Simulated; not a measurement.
# VCo, a composed functional: a self-consistent calculation at fixed positions

Program: an electronic-structure code (development build), plane waves with its own PAW datasets. The cell is a known structure type with other elements put in, at an estimated volume. It was generated, and needn't be a real material.

## Input

Lengths are in Å, energies in eV and positions fractional. Keys for the starting density, mixing and convergence are left out.

```yaml
crystal:
  lattice:
    - [2.849288, 0.0, 0.0]
    - [0.0, 2.849288, 0.0]
    - [0.0, 0.0, 3.025433]
  atoms:
    - { symbol: V, position: [0.5, 0.5, 0.5] }
    - { symbol: Co, position: [0.0, 0.0, 0.0] }
kpoints:
  mp_grid: { grid: [4, 4, 4], shift: [0, 0, 0] }
magnetization:
  spin_polarized: false
scf:
  occupations: { method: fermi_dirac, width: 0.0739 }
hamiltonian:
  pseudopotentials: { kind: paw }
  xc:
    exchange: pbe
    correlation: pbe
    exx: { coeff: 0.463, omega: 0.136 }
basis:
  ecutwfc: 420
```

## Result

The hybrid ran on the mesh above. Its free energy and density were then corrected to a 6×6×6 mesh, by adding the change that a PBE run showed between the two meshes.

- Free energy: -8030.3197 eV per cell, -4015.1598 eV per atom (its zero depends on the PAW datasets)
- Valence electrons: 30
- k-points at the start of the run: 18
- Spin: not polarised

Electrons near each atom are the smooth valence density's integral over a sphere (radii in Å: V 1.40, Co 1.39). The spheres may overlap, only waves up to 11 Å⁻¹ are summed, and the values aren't ionic charges.

| Atom | Electrons |
|---|---|
| V 1 | 12.31 |
| Co 2 | 17.13 |

Long-wave Fourier components of the smooth valence density, as the integral over the cell of the density times exp(-iG·r), in electrons:

| h k l | d, Å | Re | Im |
|---|---|---|---|
| 0 0 1 | 3.025 | 4.52 | 0.00 |
| 0 1 0 | 2.849 | 4.49 | 0.00 |
| 1 0 0 | 2.849 | 4.49 | 0.00 |
| 0 1 1 | 2.074 | 15.7 | 0.00 |
| 0 1 -1 | 2.074 | 15.7 | 0.00 |
| 1 0 1 | 2.074 | 15.7 | 0.00 |
| 1 0 -1 | 2.074 | 15.7 | 0.00 |
| 1 1 0 | 2.015 | 15.3 | 0.00 |
| 1 -1 0 | 2.015 | 15.3 | 0.00 |
| 1 1 1 | 1.677 | 3.56 | 0.00 |
| 1 1 -1 | 1.677 | 3.56 | 0.00 |
| 1 -1 1 | 1.677 | 3.56 | 0.00 |
| 1 -1 -1 | 1.677 | 3.56 | 0.00 |
| 0 0 2 | 1.513 | 10.8 | 0.00 |

A later search on this cell and these settings reached a state 754 meV per atom lower, so the state above isn't the ground state. Spin polarisation was switched off, and a magnetic state may lie much lower.
